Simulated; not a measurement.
# YbZn2Mg2, r2SCAN with spin-orbit coupling: a self-consistent calculation at fixed positions

Program: an electronic-structure code (development build), plane waves with its own PAW datasets. The cell is a known structure type with other elements put in, at an estimated volume. It was generated, and needn't be a real material.

## Input

Lengths are in Å, energies in eV and positions fractional. Keys for the starting density, mixing and convergence are left out.

```yaml
crystal:
  lattice:
    - [2.068549, 3.582829, 0.0]
    - [-2.068549, 3.582829, 0.0]
    - [0.0, 0.0, 6.692909]
  atoms:
    - { symbol: Yb, position: [0.0, 0.0, 0.0], spin: 1, spin_axis: [0.5, 0.86603, 0.0] }
    - { symbol: Zn, position: [0.6667, 0.6666, 0.24119] }
    - { symbol: Zn, position: [0.3333, 0.3334, 0.75881] }
    - { symbol: Mg, position: [0.6667, 0.6666, 0.6308] }
    - { symbol: Mg, position: [0.3333, 0.3334, 0.3692] }
kpoints:
  mp_grid: { grid: [5, 5, 3], shift: [0.0, 0.0, 0.5] }
magnetization:
  noncollinear: true
  spin_orbit: true
scf:
  occupations: { method: fermi_dirac, width: 0.0334 }
hamiltonian:
  pseudopotentials: { kind: paw_fr }
  xc: r2scan
basis:
  ecutwfc: 500
```

## Result

- Free energy: -24280.8157 eV per cell, -4856.1631 eV per atom (its zero depends on the PAW datasets)
- Energy extrapolated to zero smearing: -24280.8093 eV per cell
- Valence electrons: 68
- k-points at the start of the run: 38
- Spin: spinor wavefunctions, with every site's spin moment under 0.01 μB

Electrons near each atom are the smooth valence density's integral over a sphere (radii in Å: Yb 1.40, Zn 1.40, Mg 1.40). The spheres may overlap, only waves up to 11 Å⁻¹ are summed, and the values aren't ionic charges.

| Atom | Electrons |
|---|---|
| Yb 1 | 22.05 |
| Zn 2 | 11.52 |
| Zn 3 | 11.52 |
| Mg 4 | 9.20 |
| Mg 5 | 9.20 |

Long-wave Fourier components of the smooth valence density, as its integral over the cell times exp(-iG·r), in electrons:

| h k l | d, Å | Re | Im |
|---|---|---|---|
| 0 0 1 | 6.693 | 10.7 | 0.00 |
| 0 1 0 | 3.583 | 1.08 | 0.00 |
| 1 0 0 | 3.583 | 1.10 | 0.00 |
| 1 1 0 | 3.583 | 1.10 | 0.00 |
| 0 0 2 | 3.346 | -1.40 | 0.00 |
| 0 1 1 | 3.159 | 27.1 | 0.00 |
| 0 1 -1 | 3.159 | 15.5 | 0.00 |
| 1 0 1 | 3.159 | 27.1 | 0.00 |
| 1 0 -1 | 3.159 | 15.5 | 0.00 |
| 1 1 1 | 3.159 | 15.5 | 0.00 |
| 1 1 -1 | 3.159 | 27.1 | 0.00 |
| 0 1 2 | 2.446 | 34.6 | 0.00 |
| 0 1 -2 | 2.446 | 9.71 | 0.00 |
| 1 0 2 | 2.446 | 34.6 | 0.00 |

This state isn't known to be the ground state.
